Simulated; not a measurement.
# K3Sb, PBE: a self-consistent calculation at fixed positions

Program: an electronic-structure code (development build), plane waves with its own PAW datasets. The cell is strained, with displaced atoms. It was generated, and needn't be a real material.

## Input

Lengths are in Å, energies in eV and positions fractional. Keys for the starting density, mixing and convergence are left out.

```yaml
crystal:
  lattice:
    - [-0.000506, 4.215394, 4.214987]
    - [4.205339, -0.001075, 4.215556]
    - [4.213897, 4.224521, -0.009633]
  atoms:
    - { symbol: K, position: [0.51757, 0.486168, 0.477323] }
    - { symbol: K, position: [0.738552, 0.760093, 0.755868] }
    - { symbol: Sb, position: [0.008557, 0.976122, 0.013005] }
    - { symbol: K, position: [0.245303, 0.241845, 0.256374] }
kpoints:
  mp_grid: { grid: [4, 4, 4], shift: [0.0, 0.5, 0.5] }
magnetization:
  spin_polarized: false
scf:
  occupations: { method: fermi_dirac }
  lower_state_search: "off"
hamiltonian:
  pseudopotentials: { kind: paw }
  xc: pbe
basis:
  ecutwfc: 420
```

## Result

- Free energy: -11099.3635 eV per cell, -2774.8409 eV per atom (its zero depends on the PAW datasets)
- Energy extrapolated to zero smearing: -11099.3633 eV per cell
- Valence electrons: 42
- k-points at the start of the run: 32
- Spin: not polarised

Electrons near each atom are the smooth valence density's integral over a sphere (radii in Å: K 1.40, Sb 1.40). The spheres may overlap, only waves up to 11 Å⁻¹ are summed, and the values aren't ionic charges.

| Atom | Electrons |
|---|---|
| K 1 | 7.82 |
| K 2 | 7.85 |
| Sb 3 | 13.07 |
| K 4 | 7.85 |

Long-wave Fourier components of the smooth valence density, as its integral over the cell times exp(-iG·r), in electrons:

| h k l | d, Å | Re | Im |
|---|---|---|---|
| 0 0 1 | 4.880 | 5.45 | -1.98 |
| 0 1 0 | 4.867 | 6.10 | 1.24 |
| 1 0 0 | 4.866 | 5.17 | 0.08 |
| 1 1 1 | 4.865 | 5.01 | -0.64 |
| 1 0 1 | 4.221 | 4.79 | -1.48 |
| 1 1 0 | 4.220 | 4.86 | 0.37 |
| 0 1 1 | 4.210 | 4.72 | 2.78 |
| 0 1 -1 | 2.988 | 23.5 | 2.06 |
| 1 0 -1 | 2.984 | 23.5 | -0.12 |
| 1 1 2 | 2.983 | 23.6 | 0.38 |
| 2 1 1 | 2.981 | 23.7 | 0.27 |
| 1 -1 0 | 2.978 | 23.4 | -2.18 |
| 1 2 1 | 2.977 | 23.5 | 2.45 |
| 1 0 2 | 2.548 | 3.30 | -2.37 |

This state isn't known to be the ground state.
